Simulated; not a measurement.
# Cs2Mn2Cl6, PBE +U: a self-consistent calculation at fixed positions

Program: an electronic-structure code (development build), plane waves with its own PAW datasets. The cell is a known structure type with other elements put in, at an estimated volume. It was generated, and needn't be a real material.

## Input

Lengths are in Å, energies in eV and positions fractional. Keys for the starting density, mixing and convergence are left out.

```yaml
crystal:
  lattice:
    - [7.11869024, 0.0, 0.0]
    - [-3.55934561, 6.16496894, 0.0]
    - [0.0, 0.0, 5.94147045]
  atoms:
    - { symbol: Cs, position: [0.3333, 0.6667, 0.75] }
    - { symbol: Cs, position: [0.6666, 0.3333, 0.25] }
    - { symbol: Mn, position: [0.0, 0.0, 0.0] }
    - { symbol: Mn, position: [0.0, 0.0, 0.5] }
    - { symbol: Cl, position: [0.15752, 0.31504, 0.25] }
    - { symbol: Cl, position: [0.84248, 0.15752, 0.75] }
    - { symbol: Cl, position: [0.68496, 0.84248, 0.25] }
    - { symbol: Cl, position: [0.84248, 0.68496, 0.75] }
    - { symbol: Cl, position: [0.15752, 0.84248, 0.25] }
    - { symbol: Cl, position: [0.31504, 0.15752, 0.75] }
kpoints:
  mp_grid: { grid: [3, 3, 3], shift: [0.0, 0.0, 0.0] }
magnetization:
  spin_polarized: false
scf:
  occupations: { method: fermi_dirac }
hamiltonian:
  pseudopotentials: { kind: paw }
  xc: pbe
  hubbard:
    projectors: all-electron-ortho-atomic
    sites: [{ species: Mn, l: d, u: 6.23, j: 0.84 }]
basis:
  ecutwfc: 420
```

## Result

- Free energy: -25620.6973 eV per cell, -2562.0697 eV per atom (its zero depends on the PAW datasets)
- Energy extrapolated to zero smearing: -25620.6767 eV per cell
- Valence electrons: 90
- k-points at the start of the run: 8
- Spin: not polarised

Electrons near each atom are the smooth valence density's integral over a sphere (radii in Å: Cs 1.40, Mn 1.40, Cl 1.28). The spheres may overlap, only waves up to 11 Å⁻¹ are summed, and the values aren't ionic charges.

| Atom | Electrons |
|---|---|
| Cs 1 | 6.69 |
| Cs 2 | 6.69 |
| Mn 3 | 14.27 |
| Mn 4 | 14.27 |
| Cl 5 | 6.26 |
| Cl 6 | 6.26 |
| Cl 7 | 6.26 |
| Cl 8 | 6.26 |
| Cl 9 | 6.26 |
| Cl 10 | 6.26 |

Eigenvalues of the Hubbard occupation matrices (for one spin):

- Mn 3 3d: 0.15 0.15 0.54 0.99 0.99
- Mn 4 3d: 0.15 0.15 0.54 0.99 0.99

Long-wave Fourier components of the smooth valence density, as the integral over the cell of the density times exp(-iG·r), in electrons:

| h k l | d, Å | Re | Im |
|---|---|---|---|
| 0 1 0 | 6.165 | 28.6 | 0.00 |
| 1 0 0 | 6.165 | 28.6 | 0.00 |
| 1 -1 0 | 6.165 | 28.6 | 0.00 |
| 0 1 1 | 4.278 | -1.14 | 0.00 |
| 0 1 -1 | 4.278 | 1.14 | 0.00 |
| 1 0 1 | 4.278 | 1.13 | 0.00 |
| 1 0 -1 | 4.278 | -1.13 | 0.00 |
| 1 -1 1 | 4.278 | -1.13 | 0.00 |
| 1 -1 -1 | 4.278 | 1.13 | 0.00 |
| 1 1 0 | 3.559 | 22.1 | 0.00 |
| 1 -2 0 | 3.559 | 22.1 | 0.00 |
| 2 -1 0 | 3.559 | 22.1 | 0.01 |
| 0 2 0 | 3.083 | 6.99 | 0.00 |
| 2 0 0 | 3.083 | 7.00 | 0.00 |

This state isn't known to be the ground state. Spin polarisation was switched off, and a magnetic state may lie much lower.
